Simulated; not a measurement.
# Ga2Tb2, PBE: a self-consistent calculation at fixed positions

Program: an electronic-structure code (development build), plane waves with its own PAW datasets. The cell is a known structure type with other elements put in, at an estimated volume. It was generated, and needn't be a real material.

## Input

Lengths are in Å, energies in eV and positions fractional. Keys for the starting density, mixing and convergence are left out.

```yaml
crystal:
  lattice:
    - [4.33607187, 0.0, 0.0]
    - [2.16803593, -5.54059292, 0.0]
    - [0.0, 0.0, -4.10111712]
  atoms:
    - { symbol: Ga, position: [0.426, 0.148, 0.75] }
    - { symbol: Ga, position: [0.574, 0.852, 0.25] }
    - { symbol: Tb, position: [0.14, 0.72, 0.75], spin: 6, spin_axis: [1.0, 0.0, 0.0] }
    - { symbol: Tb, position: [0.86, 0.28, 0.25], spin: 6, spin_axis: [1.0, 0.0, 0.0] }
kpoints:
  mp_grid: { grid: [5, 3, 5], shift: [0.0, 0.5, 0.5] }
magnetization:
  noncollinear: true
  spin_orbit: false
  spin_spiral: { q: [0.0, 0.0, 0.0] }
scf:
  occupations: { method: fermi_dirac }
hamiltonian:
  pseudopotentials: { kind: paw }
  xc: pbe
basis:
  ecutwfc: 420
```

## Result

- Free energy: -27455.9966 eV per cell, -6863.9992 eV per atom (its zero depends on the PAW datasets)
- Energy extrapolated to zero smearing: -27455.7669 eV per cell
- Valence electrons: 64
- k-points at the start of the run: 24
- Spin: spinor wavefunctions

Electrons near each atom are the smooth valence density's integral over a sphere (radii in Å: Ga 1.40, Tb 1.40). The spheres may overlap, only waves up to 11 Å⁻¹ are summed, and the values aren't ionic charges. The spin moments are the program's own, under a smooth weight round each atom that overlaps its neighbours', so an atom can show some of a neighbour's spin and they needn't add up to the total. Each is in the spiral's frame at its atom.

| Atom | Electrons | Spin moment (x, y, z), μB |
|---|---|---|
| Ga 1 | 12.19 | 0.02, 0.00, 0.00 |
| Ga 2 | 12.19 | 0.02, 0.00, 0.00 |
| Tb 3 | 16.71 | 5.72, 0.00, 0.00 |
| Tb 4 | 16.71 | 5.72, 0.00, 0.00 |

Long-wave Fourier components of the smooth valence density, as its integral over the cell times exp(-iG·r), in electrons:

| h k l | d, Å | Re | Im |
|---|---|---|---|
| 0 1 0 | 5.541 | 7.87 | 0.00 |
| 1 0 0 | 4.038 | -0.95 | 0.00 |
| 1 1 0 | 4.038 | -0.95 | 0.00 |
| 0 1 1 | 3.296 | -8.74 | 0.00 |
| 0 1 -1 | 3.296 | 8.74 | 0.00 |
| 1 0 1 | 2.877 | 25.1 | 0.00 |
| 1 0 -1 | 2.877 | -25.1 | 0.00 |
| 1 1 1 | 2.877 | -25.1 | 0.00 |
| 1 1 -1 | 2.877 | 25.1 | 0.00 |
| 1 -1 0 | 2.812 | -22.1 | 0.00 |
| 1 2 0 | 2.812 | -22.1 | 0.00 |
| 0 2 0 | 2.770 | -25.2 | 0.00 |
| 1 -1 1 | 2.319 | 23.9 | 0.00 |
| 1 -1 -1 | 2.319 | -23.9 | 0.00 |

This state isn't known to be the ground state. An open f shell has many self-consistent states, and a run often ends in a higher one.
